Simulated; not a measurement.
# K2Zn8P6, PBE: a self-consistent calculation at fixed positions

Program: an electronic-structure code (development build), plane waves with its own PAW datasets. The cell is a slab in vacuum. It was generated, and needn't be a real material.

## Input

Lengths are in Å, energies in eV and positions fractional. Keys for the starting density, mixing and convergence are left out.

```yaml
crystal:
  lattice:
    - [4.069333, 0.0, 0.0]
    - [-2.01024, -3.580653, 0.0]
    - [0.0, 0.0, 35.476761]
  atoms:
    - { symbol: K, position: [0.575282, 0.30417, 0.146823] }
    - { symbol: K, position: [0.790361, 0.94184, 0.470411] }
    - { symbol: Zn, position: [0.884625, 0.981829, 0.279126] }
    - { symbol: Zn, position: [0.196372, 0.659746, 0.602576] }
    - { symbol: Zn, position: [0.261653, 0.552757, 0.007467] }
    - { symbol: Zn, position: [0.583215, 0.34102, 0.341626] }
    - { symbol: Zn, position: [0.983027, 0.032374, 0.060808] }
    - { symbol: Zn, position: [0.213836, 0.654958, 0.403398] }
    - { symbol: Zn, position: [0.259827, 0.678678, 0.22729] }
    - { symbol: Zn, position: [0.530364, 0.281042, 0.561211] }
    - { symbol: P, position: [0.952071, 0.953574, 0.217886] }
    - { symbol: P, position: [0.154144, 0.715824, 0.542472] }
    - { symbol: P, position: [0.350291, 0.662066, 0.078216] }
    - { symbol: P, position: [0.512462, 0.308081, 0.408119] }
    - { symbol: P, position: [0.262635, 0.682108, 0.31739] }
    - { symbol: P, position: [0.431958, 0.271412, 0.637391] }
kpoints:
  mp_grid: { grid: [5, 5, 1], shift: [0.5, 0.5, 0.0] }
magnetization:
  spin_polarized: false
scf:
  occupations: { method: fermi_dirac }
  lower_state_search: "off"
hamiltonian:
  pseudopotentials: { kind: paw }
  xc: pbe
basis:
  ecutwfc: 420
```

## Result

- Free energy: -34161.9394 eV per cell, -2135.1212 eV per atom (its zero depends on the PAW datasets)
- Energy extrapolated to zero smearing: -34161.8435 eV per cell
- Valence electrons: 144
- k-points at the start of the run: 13
- Spin: not polarised

Electrons near each atom are the smooth valence density's integral over a sphere (radii in Å: K 1.40, Zn 1.40, P 1.39). The spheres may overlap, only waves up to 11 Å⁻¹ are summed, and the values aren't ionic charges.

| Atom | Electrons |
|---|---|
| K 1 | 7.85 |
| K 2 | 7.85 |
| Zn 3 | 11.24 |
| Zn 4 | 11.42 |
| Zn 5 | 10.89 |
| Zn 6 | 11.28 |
| Zn 7 | 11.28 |
| Zn 8 | 11.39 |
| Zn 9 | 11.42 |
| Zn 10 | 11.43 |
| P 11 | 4.85 |
| P 12 | 4.75 |
| P 13 | 4.50 |
| P 14 | 4.65 |
| P 15 | 4.47 |
| P 16 | 4.06 |

Long-wave Fourier components of the smooth valence density, as its integral over the cell times exp(-iG·r), in electrons:

| h k l | d, Å | Re | Im |
|---|---|---|---|
| 0 0 1 | 35.477 | -26.7 | -51.9 |
| 0 0 2 | 17.738 | 15.2 | -16.5 |
| 0 0 3 | 11.826 | 20.0 | 10.8 |
| 0 0 4 | 8.869 | -0.99 | -28.2 |
| 0 0 5 | 7.095 | 24.4 | -11.2 |
| 0 0 6 | 5.913 | -18.7 | -11.2 |
| 0 0 7 | 5.068 | 8.20 | -6.65 |
| 0 0 8 | 4.435 | -2.40 | 2.39 |
| 0 0 9 | 3.942 | 4.04 | -6.50 |
| 0 1 0 | 3.581 | -9.57 | 8.47 |
| 0 1 1 | 3.563 | 9.55 | -5.43 |
| 0 1 -1 | 3.563 | -0.21 | 3.79 |
| 1 0 0 | 3.548 | -3.36 | -20.7 |
| 0 0 10 | 3.548 | -0.94 | -2.40 |

This state isn't known to be the ground state.
